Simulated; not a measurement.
# Yb4Mg2S8, PBE: a self-consistent calculation at fixed positions

Program: an electronic-structure code (development build), plane waves with its own PAW datasets. The cell is strained, with displaced atoms. It was generated, and needn't be a real material.

## Input

Lengths are in Å, energies in eV and positions fractional. Keys for the starting density, mixing and convergence are left out.

```yaml
crystal:
  lattice:
    - [-0.00927, 5.466881, 5.492991]
    - [5.477202, -0.017298, 5.501019]
    - [5.473646, 5.471353, -0.013742]
  atoms:
    - { symbol: Yb, position: [0.622428, 0.635619, 0.627897] }
    - { symbol: Yb, position: [0.136204, 0.614911, 0.615277] }
    - { symbol: Yb, position: [0.620479, 0.627059, 0.132272] }
    - { symbol: Yb, position: [0.629494, 0.120482, 0.618978] }
    - { symbol: Mg, position: [0.004654, 0.988556, 0.992885] }
    - { symbol: Mg, position: [0.252239, 0.258899, 0.242068] }
    - { symbol: S, position: [0.375334, 0.382107, 0.37855] }
    - { symbol: S, position: [0.375538, 0.869779, 0.883746] }
    - { symbol: S, position: [0.380938, 0.372756, 0.863901] }
    - { symbol: S, position: [0.875584, 0.385337, 0.872506] }
    - { symbol: S, position: [0.863086, 0.373839, 0.388804] }
    - { symbol: S, position: [0.878869, 0.867717, 0.8797] }
    - { symbol: S, position: [0.396253, 0.863612, 0.365961] }
    - { symbol: S, position: [0.881877, 0.868554, 0.368778] }
kpoints:
  mp_grid: { grid: [3, 3, 3], shift: [0.5, 0.0, 0.5] }
magnetization:
  spin_polarized: false
scf:
  occupations: { method: fermi_dirac }
  lower_state_search: "off"
hamiltonian:
  pseudopotentials: { kind: paw }
  xc: pbe
basis:
  ecutwfc: 420
```

## Result

- Free energy: -66266.0924 eV per cell, -4733.2923 eV per atom (its zero depends on the PAW datasets)
- Energy extrapolated to zero smearing: -66265.7081 eV per cell
- Valence electrons: 164
- k-points at the start of the run: 14
- Spin: not polarised

Electrons near each atom are the smooth valence density's integral over a sphere (radii in Å: Yb 1.40, Mg 1.40, S 1.32). The spheres may overlap, only waves up to 11 Å⁻¹ are summed, and the values aren't ionic charges.

| Atom | Electrons |
|---|---|
| Yb 1 | 22.02 |
| Yb 2 | 22.03 |
| Yb 3 | 22.05 |
| Yb 4 | 22.00 |
| Mg 5 | 9.23 |
| Mg 6 | 9.05 |
| S 7 | 5.45 |
| S 8 | 5.42 |
| S 9 | 5.39 |
| S 10 | 5.36 |
| S 11 | 5.38 |
| S 12 | 5.39 |
| S 13 | 5.41 |
| S 14 | 5.39 |

Long-wave Fourier components of the smooth valence density, as its integral over the cell times exp(-iG·r), in electrons:

| h k l | d, Å | Re | Im |
|---|---|---|---|
| 0 1 0 | 6.347 | -22.3 | 23.8 |
| 0 0 1 | 6.342 | -23.0 | 20.0 |
| 1 0 0 | 6.335 | -23.6 | 20.6 |
| 1 1 1 | 6.321 | -19.9 | -23.2 |
| 1 1 0 | 5.504 | -0.40 | 1.03 |
| 0 1 1 | 5.480 | 2.55 | 1.26 |
| 1 0 1 | 5.478 | 1.23 | -0.19 |
| 0 1 -1 | 3.890 | 15.5 | -0.55 |
| 1 0 -1 | 3.885 | 15.6 | -1.39 |
| 1 2 1 | 3.881 | 15.5 | 4.39 |
| 1 -1 0 | 3.879 | 15.7 | 5.20 |
| 2 1 1 | 3.875 | 15.4 | 1.14 |
| 1 1 2 | 3.870 | 15.3 | 7.03 |
| 1 1 -1 | 3.320 | 30.5 | -31.8 |

This state isn't known to be the ground state.
